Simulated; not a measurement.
# O2Si4N4Se, PBE: a self-consistent calculation at fixed positions

Program: an electronic-structure code (development build), plane waves with its own PAW datasets. The cell is a crystal's, with a point defect. It was generated, and needn't be a real material.

## Input

Lengths are in Å, energies in eV and positions fractional. Keys for the starting density, mixing and convergence are left out.

```yaml
crystal:
  lattice:
    - [4.753758, 3.008039, -0.159789]
    - [4.670114, -2.872309, -0.043301]
    - [0.110739, 0.10307, -5.364075]
  atoms:
    - { symbol: O, position: [0.215632, 0.796105, 0.774792] }
    - { symbol: O, position: [0.788644, 0.220897, 0.251238] }
    - { symbol: Si, position: [0.337985, 0.030946, 0.69658] }
    - { symbol: Si, position: [0.669446, 0.963945, 0.197762] }
    - { symbol: Si, position: [0.965529, 0.67659, 0.692428] }
    - { symbol: Si, position: [0.035257, 0.313235, 0.194732] }
    - { symbol: "N", position: [0.341235, 0.085926, 0.358235] }
    - { symbol: "N", position: [0.651245, 0.909376, 0.867335] }
    - { symbol: "N", position: [0.890441, 0.658413, 0.377341] }
    - { symbol: "N", position: [0.092202, 0.330194, 0.8606] }
    - { symbol: Se, position: [0.642548, 0.351279, 0.814879] }
kpoints:
  mp_grid: { grid: [4, 4, 4], shift: [0.0, 0.5, 0.0] }
magnetization:
  spin_polarized: false
scf:
  occupations: { method: fermi_dirac }
  lower_state_search: "off"
hamiltonian:
  pseudopotentials: { kind: paw }
  xc: pbe
basis:
  ecutwfc: 420
```

## Result

- Free energy: -10686.5639 eV per cell, -971.5058 eV per atom (its zero depends on the PAW datasets)
- Energy extrapolated to zero smearing: -10686.5212 eV per cell
- Valence electrons: 64
- k-points at the start of the run: 32
- Spin: not polarised

Electrons near each atom are the smooth valence density's integral over a sphere (radii in Å: O 0.95, Si 1.40, N 1.02, Se 1.40). The spheres may overlap, only waves up to 11 Å⁻¹ are summed, and the values aren't ionic charges.

| Atom | Electrons |
|---|---|
| O 1 | 5.73 |
| O 2 | 5.79 |
| Si 3 | 4.75 |
| Si 4 | 4.49 |
| Si 5 | 4.32 |
| Si 6 | 4.74 |
| N 7 | 5.06 |
| N 8 | 5.04 |
| N 9 | 5.03 |
| N 10 | 5.06 |
| Se 11 | 14.85 |

Long-wave Fourier components of the smooth valence density, as its integral over the cell times exp(-iG·r), in electrons:

| h k l | d, Å | Re | Im |
|---|---|---|---|
| 0 0 1 | 5.357 | 6.06 | 12.8 |
| 1 0 0 | 5.047 | -1.91 | 11.0 |
| 0 1 0 | 4.924 | -0.23 | -11.2 |
| 1 1 0 | 4.707 | 3.07 | -1.31 |
| 1 0 1 | 3.779 | -2.07 | -2.24 |
| 0 1 -1 | 3.644 | -1.68 | 0.69 |
| 1 1 1 | 3.611 | 5.11 | 11.0 |
| 0 1 1 | 3.607 | -2.78 | -11.9 |
| 1 0 -1 | 3.577 | -4.11 | 11.1 |
| 1 1 -1 | 3.466 | 6.32 | -10.6 |
| 1 -1 0 | 2.938 | -11.0 | -10.8 |
| 2 1 0 | 2.800 | -11.5 | 6.83 |
| 1 2 0 | 2.737 | -10.8 | -9.05 |
| 0 0 2 | 2.679 | -18.3 | 19.7 |

This state isn't known to be the ground state.
